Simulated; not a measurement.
# F4Sn, a composed functional: a self-consistent calculation at fixed positions

Program: an electronic-structure code (development build), plane waves with its own PAW datasets. The cell is a known structure type with other elements put in, then strained and with its atoms displaced. It was generated, and needn't be a real material.

## Input

Lengths are in Å, energies in eV and positions fractional. Keys for the starting density, mixing and convergence are left out.

```yaml
crystal:
  lattice:
    - [-2.899182, 2.914994, 2.801384]
    - [2.936113, -2.929575, 2.852897]
    - [2.840847, 2.87124, -2.815966]
  atoms:
    - { symbol: F, position: [0.340628, 0.319097, 0.33507] }
    - { symbol: F, position: [0.651988, 0.97892, 0.001299] }
    - { symbol: F, position: [0.014969, 0.023049, 0.65123] }
    - { symbol: F, position: [0.990428, 0.645028, 0.982796] }
    - { symbol: Sn, position: [0.021431, 0.040935, 0.028771] }
kpoints:
  mp_grid: { grid: [5, 5, 5], shift: [0.5, 0.5, 0.5] }
magnetization:
  spin_polarized: false
scf:
  occupations: { method: gaussian, width: 0.0258 }
  lower_state_search: "off"
hamiltonian:
  pseudopotentials: { kind: paw }
  xc: { exchange: { rpw86: 0.83, pbe: 0.17 }, correlation: pbe }
basis:
  ecutwfc: 420
```

## Result

- Free energy: -9315.6614 eV per cell, -1863.1323 eV per atom (its zero depends on the PAW datasets)
- Energy extrapolated to zero smearing: -9315.6614 eV per cell
- Valence electrons: 42
- k-points at the start of the run: 63
- Spin: not polarised

Electrons near each atom are the smooth valence density's integral over a sphere (radii in Å: F 0.96, Sn 1.40). The spheres may overlap, only waves up to 11 Å⁻¹ are summed, and the values aren't ionic charges.

| Atom | Electrons |
|---|---|
| F 1 | 7.17 |
| F 2 | 6.86 |
| F 3 | 6.77 |
| F 4 | 6.74 |
| Sn 5 | 15.39 |

Long-wave Fourier components of the smooth valence density, as its integral over the cell times exp(-iG·r), in electrons:

| h k l | d, Å | Re | Im |
|---|---|---|---|
| 1 -1 0 | 4.129 | 15.7 | 1.00 |
| 0 1 0 | 4.066 | 15.3 | -3.19 |
| 0 1 -1 | 4.053 | 14.4 | 1.59 |
| 0 0 1 | 4.047 | 15.1 | -1.34 |
| 1 0 0 | 4.034 | 15.0 | -1.62 |
| 1 0 -1 | 4.015 | 14.3 | 0.26 |
| 1 -1 1 | 2.893 | -3.87 | -0.42 |
| 1 -1 -1 | 2.888 | -3.53 | 3.41 |
| 1 1 -1 | 2.827 | -5.60 | -1.60 |
| 1 -2 0 | 2.378 | 6.25 | 16.9 |
| 1 -2 1 | 2.377 | 4.16 | 12.2 |
| 2 -1 0 | 2.359 | 3.61 | -12.2 |
| 2 -1 -1 | 2.353 | 3.31 | -11.4 |
| 0 2 -1 | 2.347 | 3.77 | -12.6 |

This state isn't known to be the ground state.
